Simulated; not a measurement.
# Bi2Pb4, a composed functional: a self-consistent calculation at fixed positions

Program: an electronic-structure code (development build), plane waves with its own PAW datasets. The cell is a known structure type with other elements put in, at an estimated volume. It was generated, and needn't be a real material.

## Input

Lengths are in Å, energies in eV and positions fractional. Keys for the starting density, mixing and convergence are left out.

```yaml
crystal:
  lattice:
    - [0.0, 6.211899, 0.0]
    - [7.660978, -3.10595, 0.0]
    - [3.317056, 0.0, -7.08115]
  atoms:
    - { symbol: Bi, position: [0.818, 0.636, 0.631] }
    - { symbol: Bi, position: [0.182, 0.364, 0.369] }
    - { symbol: Pb, position: [0.145, 0.29, 0.895] }
    - { symbol: Pb, position: [0.855, 0.71, 0.105] }
    - { symbol: Pb, position: [0.524, 0.048, 0.743] }
    - { symbol: Pb, position: [0.476, 0.952, 0.257] }
kpoints:
  mp_grid: { grid: [2, 2, 2], shift: [0, 0, 0] }
magnetization:
  spin_polarized: false
scf:
  occupations: { method: cold, width: 0.016 }
hamiltonian:
  pseudopotentials: { kind: paw }
  xc: { exchange: pbe, correlation: pbe, exx: { coeff: 0.415 } }
basis:
  ecutwfc: 420
```

## Result

The hybrid ran on the mesh above. Its free energy and density were then corrected to a 3×3×3 mesh, by adding the change that a PBE run showed between the two meshes.

- Free energy: -72418.4790 eV per cell, -12069.7465 eV per atom (its zero depends on the PAW datasets)
- Valence electrons: 86
- k-points at the start of the run: 6
- Spin: not polarised

Electrons near each atom are the smooth valence density's integral over a sphere (radii in Å: Bi 1.40, Pb 1.40). The spheres may overlap, only waves up to 11 Å⁻¹ are summed, and the values aren't ionic charges.

| Atom | Electrons |
|---|---|
| Bi 1 | 12.58 |
| Bi 2 | 12.58 |
| Pb 3 | 11.73 |
| Pb 4 | 11.73 |
| Pb 5 | 11.73 |
| Pb 6 | 11.73 |

Long-wave Fourier components of the smooth valence density, as its integral over the cell times exp(-iG·r), in electrons:

| h k l | d, Å | Re | Im |
|---|---|---|---|
| 0 0 1 | 7.081 | 0.28 | 0.00 |
| 0 1 0 | 6.938 | -0.11 | 0.00 |
| 0 1 1 | 6.530 | 12.8 | 0.00 |
| 1 0 0 | 5.670 | 1.68 | 0.00 |
| 1 -1 0 | 5.670 | 1.68 | 0.00 |
| 1 0 1 | 4.855 | -3.44 | 0.00 |
| 1 -1 -1 | 4.855 | -3.44 | 0.00 |
| 0 1 -1 | 4.153 | -1.15 | 0.00 |
| 1 0 -1 | 4.093 | 11.6 | 0.00 |
| 1 -1 1 | 4.093 | 11.6 | 0.00 |
| 0 1 2 | 3.892 | 14.1 | 0.00 |
| 1 1 1 | 3.872 | 0.77 | 0.00 |
| 1 -2 -1 | 3.872 | 0.77 | 0.00 |
| 0 2 1 | 3.821 | 7.67 | 0.00 |

This state isn't known to be the ground state.
